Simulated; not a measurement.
# P6Sn2, r2SCAN: a self-consistent calculation at fixed positions

Program: an electronic-structure code (development build), plane waves with its own PAW datasets. The cell is strained, with displaced atoms. It was generated, and needn't be a real material.

## Input

Lengths are in Å, energies in eV and positions fractional. Keys for the starting density, mixing and convergence are left out.

```yaml
crystal:
  lattice:
    - [3.806211, 2.214848, 3.545161]
    - [-3.711207, 2.062771, 3.537579]
    - [-0.084201, -4.079045, 3.420668]
  atoms:
    - { symbol: P, position: [0.770538, 0.268255, 0.798969] }
    - { symbol: P, position: [0.823277, 0.789127, 0.233787] }
    - { symbol: P, position: [0.262227, 0.786027, 0.815816] }
    - { symbol: P, position: [0.193883, 0.723329, 0.191067] }
    - { symbol: P, position: [0.731334, 0.183523, 0.220698] }
    - { symbol: P, position: [0.192765, 0.191146, 0.761855] }
    - { symbol: Sn, position: [0.261038, 0.290921, 0.254963] }
    - { symbol: Sn, position: [0.786383, 0.736941, 0.721698] }
kpoints:
  mp_grid: { grid: [3, 4, 4], shift: [0.5, 0.5, 0.5] }
magnetization:
  spin_polarized: false
scf:
  occupations: { method: fermi_dirac }
  lower_state_search: "off"
hamiltonian:
  pseudopotentials: { kind: paw }
  xc: r2scan
basis:
  ecutwfc: 500
```

## Result

- Free energy: -16631.0787 eV per cell, -2078.8848 eV per atom (its zero depends on the PAW datasets)
- Energy extrapolated to zero smearing: -16631.0398 eV per cell
- Valence electrons: 58
- k-points at the start of the run: 24
- Spin: not polarised

Electrons near each atom are the smooth valence density's integral over a sphere (radii in Å: P 1.39, Sn 1.40). The spheres may overlap, only waves up to 11 Å⁻¹ are summed, and the values aren't ionic charges.

| Atom | Electrons |
|---|---|
| P 1 | 4.58 |
| P 2 | 4.91 |
| P 3 | 4.91 |
| P 4 | 5.22 |
| P 5 | 4.68 |
| P 6 | 4.57 |
| Sn 7 | 12.32 |
| Sn 8 | 12.24 |

Long-wave Fourier components of the smooth valence density, as its integral over the cell times exp(-iG·r), in electrons:

| h k l | d, Å | Re | Im |
|---|---|---|---|
| 1 0 0 | 5.609 | 5.80 | -0.25 |
| 0 1 0 | 5.456 | -0.37 | 0.68 |
| 0 0 1 | 5.258 | 2.70 | -0.33 |
| 1 1 0 | 4.087 | -13.4 | 5.94 |
| 0 1 1 | 4.055 | -13.4 | 1.08 |
| 1 0 1 | 3.999 | -14.1 | 0.13 |
| 1 -1 0 | 3.756 | 13.5 | -1.79 |
| 1 0 -1 | 3.691 | 14.0 | -4.05 |
| 0 1 -1 | 3.564 | 13.8 | -2.10 |
| 1 1 1 | 3.499 | 12.1 | 0.05 |
| 1 -1 -1 | 3.108 | -7.85 | 0.55 |
| 1 1 -1 | 3.009 | -2.87 | -0.19 |
| 1 -1 1 | 3.008 | 0.47 | -0.07 |
| 2 0 0 | 2.805 | -22.2 | 3.93 |

This state isn't known to be the ground state.
